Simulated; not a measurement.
# CdCrF6, r2SCAN +U: a self-consistent calculation at fixed positions

Program: an electronic-structure code (development build), plane waves with its own PAW datasets. The cell is strained, with displaced atoms. It was generated, and needn't be a real material.

## Input

Lengths are in Å, energies in eV and positions fractional. Keys for the starting density, mixing and convergence are left out.

```yaml
crystal:
  lattice:
    - [2.696878, 4.530068, 0.13104]
    - [-2.500385, 4.416622, 0.040705]
    - [0.016957, -2.891722, 4.715815]
  atoms:
    - { symbol: Cd, position: [0.501128, 0.501912, 0.502931] }
    - { symbol: Cr, position: [0.993915, 0.003667, 0.999121] }
    - { symbol: F, position: [0.224493, 0.628139, 0.777356] }
    - { symbol: F, position: [0.924632, 0.221994, 0.775095] }
    - { symbol: F, position: [0.623187, 0.923594, 0.77058] }
    - { symbol: F, position: [0.780538, 0.374395, 0.226566] }
    - { symbol: F, position: [0.073849, 0.777857, 0.219798] }
    - { symbol: F, position: [0.378675, 0.065744, 0.227504] }
kpoints:
  mp_grid: { grid: [4, 4, 4], shift: [0.5, 0.0, 0.5] }
magnetization:
  spin_polarized: true
scf:
  occupations: { method: fermi_dirac }
hamiltonian:
  pseudopotentials: { kind: paw }
  xc: r2scan
  hubbard:
    projectors: all-electron-ortho-atomic
    sites: [{ species: Cr, l: d, u_eff: 3.56 }]
basis:
  ecutwfc: 500
```

## Result

- Free energy: -16510.3634 eV per cell, -2063.7954 eV per atom (its zero depends on the PAW datasets)
- Energy extrapolated to zero smearing: -16510.3632 eV per cell
- Valence electrons: 76
- k-points at the start of the run: 32
- Spin: collinear
- Total spin moment of the cell: about 2.0 μB

Electrons near each atom are the smooth valence density's integral over a sphere (radii in Å: Cd 1.40, Cr 1.40, F 0.96). The spheres may overlap, only waves up to 11 Å⁻¹ are summed, and the values aren't ionic charges. The spin moments are the program's own, from other spheres that don't overlap.

| Atom | Electrons | Spin moment, μB |
|---|---|---|
| Cd 1 | 18.49 | 0.00 |
| Cr 2 | 14.46 | 1.72 |
| F 3 | 6.73 | -0.03 |
| F 4 | 6.73 | -0.03 |
| F 5 | 6.72 | 0.01 |
| F 6 | 6.73 | -0.03 |
| F 7 | 6.73 | -0.03 |
| F 8 | 6.71 | 0.00 |

Eigenvalues of the Hubbard occupation matrices (spin up; spin down):

- Cr 2 3d: 0.27 0.30 0.38 0.96 0.96; 0.11 0.11 0.16 0.26 0.28

Long-wave Fourier components of the smooth valence density, as its integral over the cell times exp(-iG·r), in electrons:

| h k l | d, Å | Re | Im |
|---|---|---|---|
| 0 0 1 | 4.768 | 0.69 | 0.39 |
| 1 0 0 | 4.420 | -0.94 | 0.58 |
| 1 1 -1 | 4.220 | -0.18 | 0.12 |
| 0 1 0 | 4.200 | -0.37 | 0.40 |
| 1 1 0 | 3.854 | 28.2 | -0.58 |
| 1 0 -1 | 3.772 | 28.3 | 0.37 |
| 0 1 -1 | 3.769 | 27.8 | 0.21 |
| 1 0 1 | 2.886 | 21.0 | -0.32 |
| 0 1 1 | 2.764 | 20.0 | -0.32 |
| 1 1 -2 | 2.743 | 19.7 | 0.65 |
| 2 1 -1 | 2.633 | 6.57 | 0.26 |
| 1 -1 0 | 2.596 | 5.66 | 0.76 |
| 1 2 -1 | 2.537 | 6.17 | -0.25 |
| 1 1 1 | 2.451 | -6.31 | 0.88 |

This state isn't known to be the ground state.
